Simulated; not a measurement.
# PrB, PBE: a self-consistent calculation at fixed positions

Program: an electronic-structure code (development build), plane waves with its own PAW datasets. The cell is a known structure type with other elements put in, at an estimated volume. It was generated, and needn't be a real material.

## Input

Lengths are in Å, energies in eV and positions fractional. Keys for the starting density, mixing and convergence are left out.

```yaml
crystal:
  lattice:
    - [3.330623, 0.0, 0.0]
    - [0.0, 3.330623, 0.0]
    - [0.0, 0.0, 3.330623]
  atoms:
    - { symbol: Pr, position: [0.5, 0.5, 0.5], spin: 2, spin_axis: [1.0, 0.0, 0.0] }
    - { symbol: B, position: [0.0, 0.0, 0.0] }
kpoints:
  mp_grid: { grid: [5, 5, 5], shift: [0.0, 0.0, 0.0] }
magnetization:
  noncollinear: true
  spin_orbit: false
  spin_spiral: { q: [0.465, 0.439, 0.094] }
scf:
  occupations: { method: fermi_dirac }
hamiltonian:
  pseudopotentials: { kind: paw }
  xc: pbe
basis:
  ecutwfc: 420
```

## Result

- Free energy: -7089.9608 eV per cell, -3544.9804 eV per atom (its zero depends on the PAW datasets)
- Energy extrapolated to zero smearing: -7089.8664 eV per cell
- Valence electrons: 16
- k-points at the start of the run: 63
- Spin: spinor wavefunctions

Electrons near each atom are the smooth valence density's integral over a sphere (radii in Å: Pr 1.40, B 1.15). The spheres may overlap, only waves up to 11 Å⁻¹ are summed, and the values aren't ionic charges. The spin moments are the program's own, under a smooth weight round each atom that overlaps its neighbours', so an atom can show some of a neighbour's spin and they needn't add up to the total. Each is in the spiral's frame at its atom.

| Atom | Electrons | Spin moment (x, y, z), μB |
|---|---|---|
| Pr 1 | 10.54 | 1.79, 0.00, 0.00 |
| B 2 | 2.40 | 0.01, 0.00, 0.00 |

Long-wave Fourier components of the smooth valence density, as its integral over the cell times exp(-iG·r), in electrons:

| h k l | d, Å | Re | Im |
|---|---|---|---|
| 0 0 1 | 3.331 | -4.81 | 0.00 |
| 0 1 0 | 3.331 | -4.81 | 0.00 |
| 1 0 0 | 3.331 | -4.82 | 0.00 |
| 0 1 1 | 2.355 | 4.39 | 0.00 |
| 0 1 -1 | 2.355 | 4.39 | 0.00 |
| 1 0 1 | 2.355 | 4.40 | 0.00 |
| 1 0 -1 | 2.355 | 4.40 | 0.00 |
| 1 1 0 | 2.355 | 4.41 | 0.00 |
| 1 -1 0 | 2.355 | 4.42 | 0.00 |
| 1 1 1 | 1.923 | -1.92 | 0.00 |
| 1 1 -1 | 1.923 | -1.92 | 0.00 |
| 1 -1 1 | 1.923 | -1.92 | 0.00 |
| 1 -1 -1 | 1.923 | -1.92 | 0.00 |
| 0 0 2 | 1.665 | 1.26 | 0.00 |

This state isn't known to be the ground state. An open f shell has many self-consistent states, and a run often ends in a higher one.
